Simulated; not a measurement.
# Li2Te, PBE: a self-consistent calculation at fixed positions

Program: an electronic-structure code (development build), plane waves with its own PAW datasets. The cell matches entry 1010875 of the Crystallography Open Database, at 1.017 times its volume per atom.

## Input

Lengths are in Å, energies in eV and positions fractional. Keys for the starting density, mixing and convergence are left out.

```yaml
crystal:
  lattice:
    - [0.0, 3.269919, 3.269919]
    - [3.269919, 0.0, 3.269919]
    - [3.269919, 3.269919, 0.0]
  atoms:
    - { symbol: Li, position: [0.25, 0.25, 0.25] }
    - { symbol: Li, position: [0.75, 0.75, 0.75] }
    - { symbol: Te, position: [0.0, 0.0, 0.0] }
kpoints:
  mp_grid: { grid: [5, 5, 5], shift: [0.0, 0.0, 0.0] }
magnetization:
  spin_polarized: false
scf:
  occupations: { method: fermi_dirac }
  lower_state_search: "off"
hamiltonian:
  pseudopotentials: { kind: paw }
  xc: pbe
basis:
  ecutwfc: 420
```

## Result

- Free energy: -7392.4662 eV per cell, -2464.1554 eV per atom (its zero depends on the PAW datasets)
- Energy extrapolated to zero smearing: -7392.4662 eV per cell
- Valence electrons: 22
- k-points at the start of the run: 10
- Spin: not polarised

Electrons near each atom are the smooth valence density's integral over a sphere (radii in Å: Li 1.40, Te 1.40). The spheres may overlap, only waves up to 11 Å⁻¹ are summed, and the values aren't ionic charges.

| Atom | Electrons |
|---|---|
| Li 1 | 2.60 |
| Li 2 | 2.60 |
| Te 3 | 14.24 |

Long-wave Fourier components of the smooth valence density, as its integral over the cell times exp(-iG·r), in electrons:

| h k l | d, Å | Re | Im |
|---|---|---|---|
| 0 0 1 | 3.776 | 11.3 | 0.00 |
| 0 1 0 | 3.776 | 11.3 | 0.00 |
| 1 0 0 | 3.776 | 11.3 | 0.00 |
| 1 1 1 | 3.776 | 11.3 | 0.00 |
| 0 1 1 | 3.270 | 6.33 | 0.00 |
| 1 0 1 | 3.270 | 6.33 | 0.00 |
| 1 1 0 | 3.270 | 6.33 | 0.00 |
| 0 1 -1 | 2.312 | 10.3 | 0.00 |
| 1 0 -1 | 2.312 | 10.3 | 0.00 |
| 1 1 2 | 2.312 | 10.3 | 0.00 |
| 1 2 1 | 2.312 | 10.3 | 0.00 |
| 1 -1 0 | 2.312 | 10.3 | 0.00 |
| 2 1 1 | 2.312 | 10.3 | 0.00 |
| 0 1 2 | 1.972 | 5.79 | 0.00 |

This state isn't known to be the ground state.
